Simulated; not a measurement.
# Fe2O6Y2, PBE +U: a self-consistent calculation at fixed positions

Program: an electronic-structure code (development build), plane waves with its own PAW datasets. The cell is a known structure type with other elements put in, at an estimated volume. It was generated, and needn't be a real material.

## Input

Lengths are in Å, energies in eV and positions fractional. Keys for the starting density, mixing and convergence are left out.

```yaml
crystal:
  lattice:
    - [4.03144456, 0.0, 0.0]
    - [0.0, 4.03144456, 0.0]
    - [0.0, 0.0, 8.06288913]
  atoms:
    - { symbol: Fe, position: [0.0, 0.0, 0.0], spin: 4.0 }
    - { symbol: Fe, position: [0.0, 0.0, 0.5], spin: -4.0 }
    - { symbol: O, position: [0.5, 0.0, 0.0] }
    - { symbol: O, position: [0.5, 0.0, 0.5] }
    - { symbol: O, position: [0.0, 0.5, 0.0] }
    - { symbol: O, position: [0.0, 0.5, 0.5] }
    - { symbol: O, position: [0.0, 0.0, 0.25] }
    - { symbol: O, position: [0.0, 0.0, 0.75] }
    - { symbol: "Y", position: [0.5, 0.5, 0.25] }
    - { symbol: "Y", position: [0.5, 0.5, 0.75] }
kpoints:
  mp_grid: { grid: [5, 5, 3], shift: [0.0, 0.0, 0.5] }
magnetization:
  spin_polarized: true
scf:
  occupations: { method: fermi_dirac, width: 0.0152 }
hamiltonian:
  pseudopotentials: { kind: paw }
  xc: pbe
  hubbard:
    sites: [{ species: Fe, l: d, u_eff: 3.44 }]
    projectors: all-electron-ortho-atomic
basis:
  ecutwfc: 420
```

## Result

- Free energy: -20064.9775 eV per cell, -2006.4977 eV per atom (its zero depends on the PAW datasets)
- Energy extrapolated to zero smearing: -20064.9775 eV per cell
- Valence electrons: 90
- k-points at the start of the run: 12
- Spin: collinear
- Total spin moment of the cell: about 0.0 μB

Electrons near each atom are the smooth valence density's integral over a sphere (radii in Å: Fe 1.40, O 0.95, Y 1.40). The spheres may overlap, only waves up to 11 Å⁻¹ are summed, and the values aren't ionic charges. The spin moments are the program's own, from other spheres that don't overlap.

| Atom | Electrons | Spin moment, μB |
|---|---|---|
| Fe 1 | 15.82 | 3.91 |
| Fe 2 | 15.82 | -3.91 |
| O 3 | 5.65 | 0.18 |
| O 4 | 5.65 | -0.18 |
| O 5 | 5.65 | 0.18 |
| O 6 | 5.65 | -0.18 |
| O 7 | 5.64 | 0.00 |
| O 8 | 5.64 | 0.00 |
| Y 9 | 8.44 | 0.00 |
| Y 10 | 8.44 | 0.00 |

Long-wave Fourier components of the smooth valence density, as the integral over the cell of the density times exp(-iG·r), in electrons:

| h k l | d, Å | Re | Im |
|---|---|---|---|
| 0 0 2 | 4.031 | 22.5 | 0.00 |
| 0 1 0 | 4.031 | 22.5 | 0.00 |
| 1 0 0 | 4.031 | 22.5 | 0.00 |
| 0 1 2 | 2.851 | 22.6 | 0.00 |
| 0 1 -2 | 2.851 | 22.6 | 0.00 |
| 1 0 2 | 2.851 | 22.6 | 0.00 |
| 1 0 -2 | 2.851 | 22.6 | 0.00 |
| 1 1 0 | 2.851 | 22.6 | 0.00 |
| 1 -1 0 | 2.851 | 22.6 | 0.00 |
| 1 1 2 | 2.328 | -10.3 | 0.00 |
| 1 1 -2 | 2.328 | -10.3 | 0.00 |
| 1 -1 2 | 2.328 | -10.3 | 0.00 |
| 1 -1 -2 | 2.328 | -10.3 | 0.00 |
| 0 0 4 | 2.016 | 40.7 | 0.00 |

This state isn't known to be the ground state.
